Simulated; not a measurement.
# Zr2SeGe2, PBE: a self-consistent calculation at fixed positions

Program: an electronic-structure code (development build), plane waves with its own PAW datasets. The cell is a crystal's, with a point defect. It was generated, and needn't be a real material.

## Input

Lengths are in Å, energies in eV and positions fractional. Keys for the starting density, mixing and convergence are left out.

```yaml
crystal:
  lattice:
    - [3.625864, -0.006638, 0.007385]
    - [-0.006638, 3.605506, -0.007907]
    - [0.016481, -0.017646, 8.119282]
  atoms:
    - { symbol: Zr, position: [0.010643, 0.505477, 0.264865] }
    - { symbol: Zr, position: [0.487506, 0.017068, 0.735214] }
    - { symbol: Se, position: [0.496181, 0.988153, 0.375009] }
    - { symbol: Ge, position: [0.01275, 0.018107, 0.004157] }
    - { symbol: Ge, position: [0.507321, 0.508623, 0.991901] }
kpoints:
  mp_grid: { grid: [5, 5, 3], shift: [0.5, 0.5, 0.0] }
magnetization:
  spin_polarized: false
scf:
  occupations: { method: fermi_dirac, width: 0.0727 }
  lower_state_search: "off"
hamiltonian:
  pseudopotentials: { kind: paw }
  xc: pbe
basis:
  ecutwfc: 420
```

## Result

- Free energy: -22429.5308 eV per cell, -4485.9062 eV per atom (its zero depends on the PAW datasets)
- Energy extrapolated to zero smearing: -22429.5135 eV per cell
- Valence electrons: 68
- k-points at the start of the run: 38
- Spin: not polarised

Electrons near each atom are the smooth valence density's integral over a sphere (radii in Å: Zr 1.40, Se 1.40, Ge 1.40). The spheres may overlap, only waves up to 11 Å⁻¹ are summed, and the values aren't ionic charges.

| Atom | Electrons |
|---|---|
| Zr 1 | 10.14 |
| Zr 2 | 9.89 |
| Se 3 | 15.24 |
| Ge 4 | 13.33 |
| Ge 5 | 13.33 |

Long-wave Fourier components of the smooth valence density, as its integral over the cell times exp(-iG·r), in electrons:

| h k l | d, Å | Re | Im |
|---|---|---|---|
| 0 0 1 | 8.119 | 13.7 | -10.3 |
| 0 0 2 | 4.060 | 6.81 | 13.4 |
| 1 0 0 | 3.626 | -12.0 | -1.71 |
| 0 1 0 | 3.606 | 11.9 | -0.24 |
| 1 0 1 | 3.316 | 7.96 | -5.70 |
| 1 0 -1 | 3.306 | 8.30 | 5.52 |
| 0 1 -1 | 3.300 | -9.62 | -5.21 |
| 0 1 1 | 3.290 | -6.67 | 2.80 |
| 1 0 2 | 2.710 | 0.12 | -9.38 |
| 0 0 3 | 2.706 | 27.7 | -6.48 |
| 0 1 -2 | 2.702 | 1.08 | -7.15 |
| 1 0 -2 | 2.699 | -0.24 | 10.2 |
| 0 1 2 | 2.690 | -0.90 | 6.77 |
| 1 -1 0 | 2.561 | -1.71 | 0.11 |

This state isn't known to be the ground state.
